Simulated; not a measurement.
# DyPd3Si, PBE: a self-consistent calculation at fixed positions

Program: an electronic-structure code (development build), plane waves with its own PAW datasets. The cell is a known structure type with other elements put in, then strained and with its atoms displaced. It was generated, and needn't be a real material.

## Input

Lengths are in Å, energies in eV and positions fractional. Keys for the starting density, mixing and convergence are left out.

```yaml
crystal:
  lattice:
    - [4.449201, -0.05803, 0.008147]
    - [-0.05803, 4.353409, 0.058964]
    - [0.008147, 0.058964, 4.332162]
  atoms:
    - { symbol: Dy, position: [0.989232, 0.999396, 0.990825] }
    - { symbol: Pd, position: [0.036121, 0.503916, 0.481654] }
    - { symbol: Pd, position: [0.512264, 0.020894, 0.46109] }
    - { symbol: Pd, position: [0.528821, 0.519347, 0.001787] }
    - { symbol: Si, position: [0.506277, 0.495574, 0.501281] }
kpoints:
  mp_grid: { grid: [4, 4, 4], shift: [0.5, 0.5, 0.0] }
magnetization:
  spin_polarized: false
scf:
  occupations: { method: fermi_dirac }
  lower_state_search: "off"
hamiltonian:
  pseudopotentials: { kind: paw }
  xc: pbe
basis:
  ecutwfc: 420
```

## Result

- Free energy: -32157.9394 eV per cell, -6431.5879 eV per atom (its zero depends on the PAW datasets)
- Energy extrapolated to zero smearing: -32157.5001 eV per cell
- Valence electrons: 78
- k-points at the start of the run: 32
- Spin: not polarised

Electrons near each atom are the smooth valence density's integral over a sphere (radii in Å: Dy 1.40, Pd 1.40, Si 1.40). The spheres may overlap, only waves up to 11 Å⁻¹ are summed, and the values aren't ionic charges.

| Atom | Electrons |
|---|---|
| Dy 1 | 17.87 |
| Pd 2 | 17.63 |
| Pd 3 | 17.69 |
| Pd 4 | 17.69 |
| Si 5 | 5.33 |

Long-wave Fourier components of the smooth valence density, as its integral over the cell times exp(-iG·r), in electrons:

| h k l | d, Å | Re | Im |
|---|---|---|---|
| 1 0 0 | 4.448 | -1.29 | 1.62 |
| 0 1 0 | 4.351 | -1.13 | 0.20 |
| 0 0 1 | 4.331 | -0.61 | -4.42 |
| 1 -1 0 | 3.152 | 2.45 | 1.82 |
| 0 1 1 | 3.112 | 2.31 | 2.16 |
| 1 0 1 | 3.110 | 2.22 | 7.23 |
| 1 0 -1 | 3.096 | 2.44 | 2.40 |
| 1 1 0 | 3.070 | 2.21 | 2.84 |
| 0 1 -1 | 3.029 | 2.88 | 3.37 |
| 1 -1 -1 | 2.569 | 40.2 | -5.45 |
| 1 1 1 | 2.531 | 39.7 | -2.70 |
| 1 -1 1 | 2.529 | 39.7 | 2.73 |
| 1 1 -1 | 2.479 | 37.5 | -10.5 |
| 2 0 0 | 2.224 | 34.1 | -6.81 |

This state isn't known to be the ground state.
